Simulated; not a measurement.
# Na5P2S8, a composed functional: a self-consistent calculation at fixed positions

Program: an electronic-structure code (development build), plane waves with its own PAW datasets. The cell is a crystal's, with a point defect. It was generated, and needn't be a real material.

## Input

Lengths are in Å, energies in eV and positions fractional. Keys for the starting density, mixing and convergence are left out.

```yaml
crystal:
  lattice:
    - [6.770341, 0.016543, -0.033947]
    - [0.016543, 7.253404, 0.038677]
    - [-0.034554, 0.039369, 7.274936]
  atoms:
    - { symbol: Na, position: [0.015617, 0.501183, 0.427204] }
    - { symbol: Na, position: [0.53309, 0.006862, 0.56856] }
    - { symbol: Na, position: [0.499878, 0.993526, 0.075488] }
    - { symbol: Na, position: [0.008049, 0.49339, 0.911225] }
    - { symbol: Na, position: [0.98657, 0.985222, 0.989201] }
    - { symbol: P, position: [0.992637, 0.011053, 0.49142] }
    - { symbol: P, position: [0.506325, 0.494472, 0.985149] }
    - { symbol: S, position: [0.319371, 0.347969, 0.1908] }
    - { symbol: S, position: [0.346147, 0.683859, 0.829988] }
    - { symbol: S, position: [0.697456, 0.664672, 0.171808] }
    - { symbol: S, position: [0.638312, 0.291067, 0.840759] }
    - { symbol: S, position: [0.825649, 0.160143, 0.337748] }
    - { symbol: S, position: [0.854347, 0.812133, 0.663325] }
    - { symbol: S, position: [0.161482, 0.841784, 0.326885] }
    - { symbol: S, position: [0.138099, 0.171615, 0.66158] }
kpoints:
  mp_grid: { grid: [3, 3, 3], shift: [0.5, 0.5, 0.0] }
magnetization:
  spin_polarized: false
scf:
  occupations: { method: fermi_dirac }
  lower_state_search: "off"
hamiltonian:
  pseudopotentials: { kind: paw }
  xc: { exchange: r2scan, correlation: pbesol }
total_charge: 1
basis:
  ecutwfc: 500
```

## Result

- Free energy: -16259.0982 eV per cell, -1083.9399 eV per atom (its zero depends on the PAW datasets)
- Energy extrapolated to zero smearing: -16258.9314 eV per cell
- Valence electrons: 102
- k-points at the start of the run: 14
- Spin: not polarised

Electrons near each atom are the smooth valence density's integral over a sphere (radii in Å: Na 1.40, P 1.39, S 1.32). The spheres may overlap, only waves up to 11 Å⁻¹ are summed, and the values aren't ionic charges.

| Atom | Electrons |
|---|---|
| Na 1 | 8.20 |
| Na 2 | 8.21 |
| Na 3 | 8.20 |
| Na 4 | 8.19 |
| Na 5 | 8.18 |
| P 6 | 5.80 |
| P 7 | 5.07 |
| S 8 | 5.18 |
| S 9 | 5.35 |
| S 10 | 5.18 |
| S 11 | 5.41 |
| S 12 | 5.59 |
| S 13 | 5.35 |
| S 14 | 5.37 |
| S 15 | 5.50 |

Long-wave Fourier components of the smooth valence density, as its integral over the cell times exp(-iG·r), in electrons:

| h k l | d, Å | Re | Im |
|---|---|---|---|
| 0 0 1 | 7.274 | 6.66 | 0.43 |
| 0 1 0 | 7.253 | 9.15 | 0.22 |
| 1 0 0 | 6.770 | 9.70 | 1.76 |
| 0 1 1 | 5.164 | -6.28 | 1.44 |
| 0 1 -1 | 5.109 | -6.96 | 1.39 |
| 1 0 -1 | 4.980 | -7.70 | -0.69 |
| 1 1 0 | 4.961 | -8.12 | 5.37 |
| 1 -1 0 | 4.937 | -8.16 | 2.68 |
| 1 0 1 | 4.932 | -8.94 | 0.16 |
| 1 -1 -1 | 4.113 | 7.25 | -1.08 |
| 1 1 1 | 4.099 | 6.64 | 0.25 |
| 1 1 -1 | 4.098 | 7.66 | -1.84 |
| 1 -1 1 | 4.058 | 5.72 | -2.33 |
| 0 0 2 | 3.637 | 13.6 | 3.02 |

This state isn't known to be the ground state.
